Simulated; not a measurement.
# Se2Zr6Cu, PBE: a self-consistent calculation at fixed positions

Program: an electronic-structure code (development build), plane waves with its own PAW datasets. The cell is a known structure type with other elements put in, then strained and with its atoms displaced. It was generated, and needn't be a real material.

## Input

Lengths are in Å, energies in eV and positions fractional. Keys for the starting density, mixing and convergence are left out.

```yaml
crystal:
  lattice:
    - [7.615999, 0.082747, 0.114154]
    - [-3.736339, 6.511456, 0.09084]
    - [0.053402, 0.079901, 3.485479]
  atoms:
    - { symbol: Se, position: [0.336585, 0.670069, 0.486649] }
    - { symbol: Se, position: [0.659536, 0.322428, 0.525493] }
    - { symbol: Zr, position: [0.588777, 0.990195, 0.988446] }
    - { symbol: Zr, position: [0.392807, 0.406, 0.004796] }
    - { symbol: Zr, position: [0.012621, 0.602175, 0.981584] }
    - { symbol: Zr, position: [0.248492, 0.99471, 0.482528] }
    - { symbol: Zr, position: [0.756951, 0.755308, 0.510145] }
    - { symbol: Zr, position: [0.998185, 0.245428, 0.460744] }
    - { symbol: Cu, position: [0.003507, 0.997026, 0.992819] }
kpoints:
  mp_grid: { grid: [3, 3, 5], shift: [0.5, 0.0, 0.0] }
magnetization:
  spin_polarized: false
scf:
  occupations: { method: fermi_dirac }
  lower_state_search: "off"
hamiltonian:
  pseudopotentials: { kind: paw }
  xc: pbe
basis:
  ecutwfc: 420
```

## Result

- Free energy: -42671.5445 eV per cell, -4741.2827 eV per atom (its zero depends on the PAW datasets)
- Energy extrapolated to zero smearing: -42671.4474 eV per cell
- Valence electrons: 123
- k-points at the start of the run: 23
- Spin: not polarised

Electrons near each atom are the smooth valence density's integral over a sphere (radii in Å: Se 1.40, Zr 1.40, Cu 1.40). The spheres may overlap, only waves up to 11 Å⁻¹ are summed, and the values aren't ionic charges.

| Atom | Electrons |
|---|---|
| Se 1 | 15.29 |
| Se 2 | 15.18 |
| Zr 3 | 10.10 |
| Zr 4 | 10.06 |
| Zr 5 | 10.06 |
| Zr 6 | 10.23 |
| Zr 7 | 10.17 |
| Zr 8 | 10.19 |
| Cu 9 | 19.13 |

Long-wave Fourier components of the smooth valence density, as its integral over the cell times exp(-iG·r), in electrons:

| h k l | d, Å | Re | Im |
|---|---|---|---|
| 1 0 0 | 6.641 | 6.87 | -2.26 |
| 0 1 0 | 6.547 | 8.93 | 1.40 |
| 1 -1 0 | 6.522 | 6.44 | 0.66 |
| 1 1 0 | 3.821 | 23.7 | 2.08 |
| 2 -1 0 | 3.806 | 24.3 | -1.42 |
| 1 -2 0 | 3.753 | 23.0 | -1.12 |
| 0 0 1 | 3.482 | -7.69 | 0.69 |
| 2 0 0 | 3.321 | 9.22 | -0.94 |
| 0 2 0 | 3.273 | 6.14 | 1.08 |
| 2 -2 0 | 3.261 | 8.87 | 0.29 |
| 1 0 1 | 3.147 | 12.4 | -2.11 |
| 0 1 1 | 3.133 | 14.4 | 0.32 |
| 1 -1 1 | 3.075 | 19.1 | -0.34 |
| 1 -1 -1 | 3.068 | 12.5 | 0.80 |

This state isn't known to be the ground state.
